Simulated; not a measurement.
# P4Pd4Sr2, PBE: a self-consistent calculation at fixed positions

Program: an electronic-structure code (development build), plane waves with its own PAW datasets. The cell is strained, with displaced atoms. It was generated, and needn't be a real material.

## Input

Lengths are in Å, energies in eV and positions fractional. Keys for the starting density, mixing and convergence are left out.

```yaml
crystal:
  lattice:
    - [-1.983447, 2.083842, 4.589863]
    - [4.175632, 0.007642, 0.08775]
    - [1.998732, 6.340706, -4.622108]
  atoms:
    - { symbol: P, position: [0.098085, 0.383078, 0.311527] }
    - { symbol: P, position: [0.573692, 0.383441, 0.805209] }
    - { symbol: P, position: [0.399833, 0.604345, 0.178064] }
    - { symbol: P, position: [0.917937, 0.610533, 0.686977] }
    - { symbol: Pd, position: [0.108964, 0.262867, 0.620642] }
    - { symbol: Pd, position: [0.620083, 0.23012, 0.120312] }
    - { symbol: Pd, position: [0.364162, 0.752733, 0.868882] }
    - { symbol: Pd, position: [0.871683, 0.768044, 0.374677] }
    - { symbol: Sr, position: [0.984039, 0.023449, 0.016611] }
    - { symbol: Sr, position: [0.491907, 0.981856, 0.497886] }
kpoints:
  mp_grid: { grid: [4, 5, 3], shift: [0.0, 0.0, 0.5] }
magnetization:
  spin_polarized: false
scf:
  occupations: { method: fermi_dirac }
  lower_state_search: "off"
hamiltonian:
  pseudopotentials: { kind: paw }
  xc: pbe
basis:
  ecutwfc: 420
```

## Result

- Free energy: -38009.7049 eV per cell, -3800.9705 eV per atom (its zero depends on the PAW datasets)
- Energy extrapolated to zero smearing: -38009.6473 eV per cell
- Valence electrons: 112
- k-points at the start of the run: 31
- Spin: not polarised

Electrons near each atom are the smooth valence density's integral over a sphere (radii in Å: P 1.39, Pd 1.40, Sr 1.40). The spheres may overlap, only waves up to 11 Å⁻¹ are summed, and the values aren't ionic charges.

| Atom | Electrons |
|---|---|
| P 1 | 5.13 |
| P 2 | 5.00 |
| P 3 | 5.13 |
| P 4 | 5.12 |
| Pd 5 | 17.63 |
| Pd 6 | 17.56 |
| Pd 7 | 17.60 |
| Pd 8 | 17.55 |
| Sr 9 | 8.25 |
| Sr 10 | 8.22 |

Long-wave Fourier components of the smooth valence density, as its integral over the cell times exp(-iG·r), in electrons:

| h k l | d, Å | Re | Im |
|---|---|---|---|
| 0 0 1 | 7.694 | -0.40 | -0.42 |
| 1 0 0 | 4.967 | 1.15 | -0.10 |
| 1 0 -1 | 4.639 | -43.5 | -0.19 |
| 0 1 0 | 3.868 | 6.11 | -0.40 |
| 0 0 2 | 3.847 | 4.77 | -1.52 |
| 1 0 1 | 3.824 | 2.47 | -0.10 |
| 1 -1 -1 | 3.746 | 1.45 | 2.05 |
| 0 1 1 | 3.696 | 0.47 | -5.19 |
| 1 -1 0 | 3.631 | -2.26 | 4.94 |
| 1 0 -2 | 3.406 | -0.73 | 2.56 |
| 0 1 -1 | 3.257 | 1.37 | 1.67 |
| 1 -1 -2 | 3.155 | -1.92 | -0.80 |
| 0 1 2 | 2.970 | -30.4 | -1.59 |
| 1 -1 1 | 2.959 | -29.8 | -4.14 |

This state isn't known to be the ground state.
